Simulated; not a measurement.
# F6TlLu3, a composed functional: a self-consistent calculation at fixed positions

Program: an electronic-structure code (development build), plane waves with its own PAW datasets. The cell is a known structure type with other elements put in, at an estimated volume. It was generated, and needn't be a real material.

## Input

Lengths are in Å, energies in eV and positions fractional. Keys for the starting density, mixing and convergence are left out.

```yaml
crystal:
  lattice:
    - [0.0, 6.178701, 0.0]
    - [6.178701, 0.0, 0.0]
    - [3.089351, 3.089351, -4.386059]
  atoms:
    - { symbol: F, position: [0.0, 0.29, 0.0] }
    - { symbol: F, position: [0.29, 0.0, 0.0] }
    - { symbol: F, position: [0.0, 0.71, 0.0] }
    - { symbol: F, position: [0.71, 0.0, 0.0] }
    - { symbol: Tl, position: [0.0, 0.0, 0.0] }
    - { symbol: F, position: [0.21, 0.21, 0.58] }
    - { symbol: F, position: [0.79, 0.79, 0.42] }
    - { symbol: Lu, position: [0.5, 0.5, 0.0] }
    - { symbol: Lu, position: [0.75, 0.25, 0.5] }
    - { symbol: Lu, position: [0.25, 0.75, 0.5] }
kpoints:
  mp_grid: { grid: [2, 2, 3], shift: [0, 0, 0] }
magnetization:
  spin_polarized: false
scf:
  occupations: { method: fermi_dirac }
hamiltonian:
  pseudopotentials: { kind: paw }
  xc: { exchange: pbe, correlation: pbe, exx: { coeff: 0.275 } }
basis:
  ecutwfc: 420
```

## Result

The hybrid ran on the mesh above. Its free energy and density were then corrected to a 4×4×4 mesh, by adding the change that a PBE run showed between the two meshes.

- Free energy: -60472.6436 eV per cell, -6047.2644 eV per atom (its zero depends on the PAW datasets)
- Valence electrons: 130
- k-points at the start of the run: 6
- Spin: not polarised

Electrons near each atom are the smooth valence density's integral over a sphere (radii in Å: F 0.96, Tl 1.40, Lu 1.40). The spheres may overlap, only waves up to 11 Å⁻¹ are summed, and the values aren't ionic charges.

| Atom | Electrons |
|---|---|
| F 1 | 6.93 |
| F 2 | 6.93 |
| F 3 | 6.93 |
| F 4 | 6.93 |
| Tl 5 | 14.10 |
| F 6 | 6.88 |
| F 7 | 6.88 |
| Lu 8 | 22.63 |
| Lu 9 | 22.57 |
| Lu 10 | 22.57 |

Long-wave Fourier components of the smooth valence density, as its integral over the cell times exp(-iG·r), in electrons:

| h k l | d, Å | Re | Im |
|---|---|---|---|
| 0 1 0 | 5.051 | 1.71 | 0.00 |
| 0 1 1 | 5.051 | 1.70 | 0.00 |
| 1 0 0 | 5.051 | 1.71 | 0.00 |
| 1 0 1 | 5.051 | 1.70 | 0.00 |
| 0 0 1 | 4.386 | 2.81 | 0.00 |
| 1 -1 0 | 4.369 | -4.49 | 0.00 |
| 1 1 1 | 4.369 | -4.49 | 0.00 |
| 1 1 0 | 3.095 | 44.0 | 0.00 |
| 1 1 2 | 3.095 | 44.0 | 0.00 |
| 1 -1 1 | 3.095 | 44.0 | 0.00 |
| 1 -1 -1 | 3.095 | 44.0 | 0.00 |
| 0 2 1 | 3.089 | 71.5 | 0.00 |
| 2 0 1 | 3.089 | 71.5 | 0.00 |
| 0 1 2 | 2.643 | -9.01 | 0.00 |

This state isn't known to be the ground state.
